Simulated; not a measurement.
# GdTl3, r2SCANh: a self-consistent calculation at fixed positions

Program: an electronic-structure code (development build), plane waves with its own PAW datasets. The cell matches entry 1523857 of the Crystallography Open Database, at 1.020 times its volume per atom.

## Input

Lengths are in Å, energies in eV and positions fractional. Keys for the starting density, mixing and convergence are left out.

```yaml
crystal:
  lattice:
    - [4.720579, 0.0, 0.0]
    - [0.0, 4.720579, 0.0]
    - [0.0, 0.0, 4.720579]
  symmetry: { detect: false, time_reversal: true }
  atoms:
    - { symbol: Gd, position: [0.0, 0.0, 0.0], spin: 7.0 }
    - { symbol: Tl, position: [0.0, 0.5, 0.5] }
    - { symbol: Tl, position: [0.5, 0.0, 0.5] }
    - { symbol: Tl, position: [0.5, 0.5, 0.0] }
kpoints:
  mp_grid: { grid: [2, 2, 2], shift: [0, 0, 0] }
magnetization:
  spin_polarized: true
scf:
  occupations: { method: fermi_dirac, width: 0.0488 }
hamiltonian:
  pseudopotentials: { kind: paw }
  xc: r2scanh
basis:
  ecutwfc: 500
```

## Result

- Free energy: -43719.3825 eV per cell, -10929.8456 eV per atom (its zero depends on the PAW datasets)
- Energy extrapolated to zero smearing: -43719.3819 eV per cell
- Valence electrons: 57
- k-points at the start of the run: 8
- Spin: collinear
- Total spin moment of the cell: about 7.3 μB

Electrons near each atom are the smooth valence density's integral over a sphere (radii in Å: Gd 1.40, Tl 1.40). The spheres may overlap, only waves up to 11 Å⁻¹ are summed, and the values aren't ionic charges. The spin moments are the program's own, from other spheres that don't overlap.

| Atom | Electrons | Spin moment, μB |
|---|---|---|
| Gd 1 | 15.71 | 7.19 |
| Tl 2 | 11.34 | 0.05 |
| Tl 3 | 11.36 | -0.04 |
| Tl 4 | 11.36 | -0.04 |

Long-wave Fourier components of the smooth valence density, as its integral over the cell times exp(-iG·r), in electrons:

| h k l | d, Å | Re | Im |
|---|---|---|---|
| 0 0 1 | 4.721 | 4.12 | 0.00 |
| 0 1 0 | 4.721 | 4.12 | 0.00 |
| 1 0 0 | 4.721 | 4.04 | 0.00 |
| 0 1 1 | 3.338 | 3.48 | 0.00 |
| 0 1 -1 | 3.338 | 3.48 | 0.00 |
| 1 0 1 | 3.338 | 3.49 | 0.00 |
| 1 0 -1 | 3.338 | 3.49 | 0.00 |
| 1 1 0 | 3.338 | 3.49 | 0.00 |
| 1 -1 0 | 3.338 | 3.49 | 0.00 |
| 1 1 1 | 2.725 | 28.0 | 0.00 |
| 1 1 -1 | 2.725 | 28.0 | 0.00 |
| 1 -1 1 | 2.725 | 28.0 | 0.00 |
| 1 -1 -1 | 2.725 | 28.0 | 0.00 |
| 0 0 2 | 2.360 | 23.2 | 0.00 |

This state isn't known to be the ground state.
